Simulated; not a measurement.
# F6AgSn, a composed functional: a self-consistent calculation at fixed positions

Program: an electronic-structure code (development build), plane waves with its own PAW datasets. The cell is disordered. It was generated, and needn't be a real material.

## Input

Lengths are in Å, energies in eV and positions fractional. Keys for the starting density, mixing and convergence are left out.

```yaml
crystal:
  lattice:
    - [4.350716, -0.268731, 0.964919]
    - [-0.545607, 5.326355, -0.703103]
    - [-0.740027, 0.029534, 4.984886]
  atoms:
    - { symbol: F, position: [0.959448, 0.777988, 0.224688] }
    - { symbol: F, position: [0.33904, 0.091291, 0.771195] }
    - { symbol: F, position: [0.815633, 0.811718, 0.67189] }
    - { symbol: F, position: [0.705002, 0.380581, 0.861476] }
    - { symbol: F, position: [0.092414, 0.326268, 0.10319] }
    - { symbol: F, position: [0.4883, 0.572786, 0.155767] }
    - { symbol: Ag, position: [0.535971, 0.078958, 0.258184] }
    - { symbol: Sn, position: [0.256403, 0.540272, 0.651373] }
kpoints:
  mp_grid: { grid: [4, 4, 4], shift: [0.0, 0.5, 0.0] }
magnetization:
  spin_polarized: false
scf:
  occupations: { method: fermi_dirac }
  lower_state_search: "off"
hamiltonian:
  pseudopotentials: { kind: paw }
  xc:
    exchange: { pbe: { weight: 1.0, kappa: 0.878, mu: 0.1769 } }
    correlation: { pbe: { weight: 1.0, beta: 0.0656 } }
basis:
  ecutwfc: 420
```

## Result

- Free energy: -18363.7241 eV per cell, -2295.4655 eV per atom (its zero depends on the PAW datasets)
- Energy extrapolated to zero smearing: -18363.5270 eV per cell
- Valence electrons: 75
- k-points at the start of the run: 32
- Spin: not polarised

Electrons near each atom are the smooth valence density's integral over a sphere (radii in Å: F 0.96, Ag 1.40, Sn 1.40). The spheres may overlap, only waves up to 11 Å⁻¹ are summed, and the values aren't ionic charges.

| Atom | Electrons |
|---|---|
| F 1 | 6.46 |
| F 2 | 6.51 |
| F 3 | 6.50 |
| F 4 | 6.50 |
| F 5 | 6.49 |
| F 6 | 6.48 |
| Ag 7 | 17.56 |
| Sn 8 | 11.65 |

Long-wave Fourier components of the smooth valence density, as its integral over the cell times exp(-iG·r), in electrons:

| h k l | d, Å | Re | Im |
|---|---|---|---|
| 0 1 0 | 5.281 | -0.81 | -3.36 |
| 0 0 1 | 5.003 | 4.55 | -5.74 |
| 1 0 0 | 4.381 | -12.7 | -2.58 |
| 0 1 -1 | 3.822 | -1.02 | 2.81 |
| 1 -1 0 | 3.716 | -4.09 | -2.65 |
| 0 1 1 | 3.468 | -5.86 | -18.9 |
| 1 0 1 | 3.383 | 5.22 | 9.91 |
| 1 0 -1 | 3.215 | -5.05 | -4.10 |
| 1 -1 1 | 3.157 | 0.88 | 4.40 |
| 1 1 0 | 3.108 | -11.6 | 16.0 |
| 1 -1 -1 | 2.835 | 0.65 | -10.0 |
| 1 1 -1 | 2.665 | -2.68 | -15.5 |
| 0 2 0 | 2.640 | 6.92 | -7.32 |
| 1 1 1 | 2.616 | 6.80 | -5.13 |

This state isn't known to be the ground state.
